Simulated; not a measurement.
# Hf2Te2Ge2, r2SCAN: a self-consistent calculation at fixed positions

Program: an electronic-structure code (development build), plane waves with its own PAW datasets. The cell is strained, with displaced atoms. It was generated, and needn't be a real material.

## Input

Lengths are in Å, energies in eV and positions fractional. Keys for the starting density, mixing and convergence are left out.

```yaml
crystal:
  lattice:
    - [3.896556, 0.015149, 0.007956]
    - [0.015149, 3.842913, -0.008129]
    - [0.017475, -0.017854, 8.383529]
  atoms:
    - { symbol: Hf, position: [0.020326, 0.525056, 0.214565] }
    - { symbol: Hf, position: [0.524376, 0.053848, 0.773751] }
    - { symbol: Te, position: [0.076544, 0.517043, 0.649002] }
    - { symbol: Te, position: [0.451006, 0.086205, 0.3493] }
    - { symbol: Ge, position: [0.051667, 0.082353, 0.993014] }
    - { symbol: Ge, position: [0.46067, 0.501932, 0.024665] }
kpoints:
  mp_grid: { grid: [5, 5, 2], shift: [0.5, 0.5, 0.5] }
magnetization:
  spin_polarized: false
scf:
  occupations: { method: cold, width: 0.2778 }
  lower_state_search: "off"
hamiltonian:
  pseudopotentials: { kind: paw }
  xc: r2scan
basis:
  ecutwfc: 500
```

## Result

- Free energy: -54063.1142 eV per cell, -9010.5190 eV per atom (its zero depends on the PAW datasets)
- Energy extrapolated to zero smearing: -54063.1214 eV per cell
- Valence electrons: 112
- k-points at the start of the run: 25
- Spin: not polarised

Electrons near each atom are the smooth valence density's integral over a sphere (radii in Å: Hf 1.40, Te 1.40, Ge 1.40). The spheres may overlap, only waves up to 11 Å⁻¹ are summed, and the values aren't ionic charges.

| Atom | Electrons |
|---|---|
| Hf 1 | 24.31 |
| Hf 2 | 24.06 |
| Te 3 | 14.29 |
| Te 4 | 14.30 |
| Ge 5 | 13.48 |
| Ge 6 | 13.55 |

Long-wave Fourier components of the smooth valence density, as its integral over the cell times exp(-iG·r), in electrons:

| h k l | d, Å | Re | Im |
|---|---|---|---|
| 0 0 1 | 8.383 | 17.9 | -1.24 |
| 0 0 2 | 4.192 | -23.6 | -5.38 |
| 1 0 0 | 3.896 | -0.88 | -14.6 |
| 0 1 0 | 3.843 | -3.94 | -13.5 |
| 1 0 1 | 3.539 | -2.56 | -20.5 |
| 1 0 -1 | 3.528 | 5.79 | 18.0 |
| 0 1 -1 | 3.499 | -5.84 | -25.1 |
| 0 1 1 | 3.488 | 2.21 | 19.3 |
| 1 0 2 | 2.860 | -2.19 | -28.0 |
| 1 0 -2 | 2.848 | 4.92 | 20.8 |
| 0 1 -2 | 2.839 | -9.27 | -31.6 |
| 0 1 2 | 2.827 | 7.77 | 30.8 |
| 0 0 3 | 2.795 | 16.6 | -4.62 |
| 1 1 0 | 2.747 | -30.6 | 14.4 |

This state isn't known to be the ground state.
